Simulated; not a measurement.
# Ti2N2Br2, a composed functional: a self-consistent calculation at fixed positions

Program: an electronic-structure code (development build), plane waves with its own PAW datasets. The cell is strained, with displaced atoms. It was generated, and needn't be a real material.

## Input

Lengths are in Å, energies in eV and positions fractional. Keys for the starting density, mixing and convergence are left out.

```yaml
crystal:
  lattice:
    - [3.982421, -0.015207, 0.009653]
    - [-0.012968, 3.483575, 0.008984]
    - [0.02048, 0.022351, 8.624484]
  atoms:
    - { symbol: Ti, position: [0.019747, 0.512218, 0.0828], spin: 1.0 }
    - { symbol: Ti, position: [0.525787, 0.047614, 0.93356], spin: 1.0 }
    - { symbol: "N", position: [0.980837, 0.958782, 0.970185], spin: 0.0 }
    - { symbol: "N", position: [0.487217, 0.514895, 0.061353], spin: 0.0 }
    - { symbol: Br, position: [0.992654, 0.022594, 0.335423], spin: 0.0 }
    - { symbol: Br, position: [0.492717, 0.4954, 0.662585], spin: 0.0 }
kpoints:
  mp_grid: { grid: [3, 3, 1], shift: [0, 0, 0] }
magnetization:
  spin_polarized: true
scf:
  occupations: { method: fermi_dirac }
hamiltonian:
  pseudopotentials: { kind: paw }
  xc: { exchange: pbe, correlation: pbe, exx: { coeff: 0.306 } }
basis:
  ecutwfc: 420
```

## Result

The hybrid ran on the mesh above. Its free energy and density were then corrected to a 5×5×2 mesh, by adding the change that a PBE run showed between the two meshes.

- Free energy: -11344.6624 eV per cell, -1890.7771 eV per atom (its zero depends on the PAW datasets)
- Valence electrons: 48
- k-points at the start of the run: 5
- Spin: collinear, with every site's spin moment under 0.01 μB

Electrons near each atom are the smooth valence density's integral over a sphere (radii in Å: Ti 1.40, N 1.02, Br 1.40). The spheres may overlap, only waves up to 11 Å⁻¹ are summed, and the values aren't ionic charges.

| Atom | Electrons |
|---|---|
| Ti 1 | 11.61 |
| Ti 2 | 11.28 |
| N 3 | 5.10 |
| N 4 | 5.03 |
| Br 5 | 6.04 |
| Br 6 | 6.00 |

Long-wave Fourier components of the smooth valence density, as the integral over the cell of the density times exp(-iG·r), in electrons:

| h k l | d, Å | Re | Im |
|---|---|---|---|
| 0 0 1 | 8.624 | 22.2 | -1.97 |
| 0 0 2 | 4.312 | 13.1 | -2.59 |
| 1 0 0 | 3.982 | 0.06 | 0.48 |
| 1 0 1 | 3.622 | -1.01 | -11.0 |
| 1 0 -1 | 3.609 | 0.87 | 11.9 |
| 0 1 0 | 3.483 | -0.48 | -1.00 |
| 0 1 1 | 3.236 | 0.98 | 3.04 |
| 0 1 -1 | 3.224 | -0.62 | -3.02 |
| 1 0 2 | 2.933 | -2.62 | -2.27 |
| 1 0 -2 | 2.919 | 1.68 | 3.32 |
| 0 0 3 | 2.875 | 11.9 | -1.58 |
| 0 1 2 | 2.717 | 3.41 | 17.7 |
| 0 1 -2 | 2.703 | -0.50 | -17.4 |
| 1 -1 0 | 2.632 | -2.27 | -0.03 |

This state isn't known to be the ground state. A hybrid can settle in a wrong state on a partly filled d or f shell, so these values are doubtful.
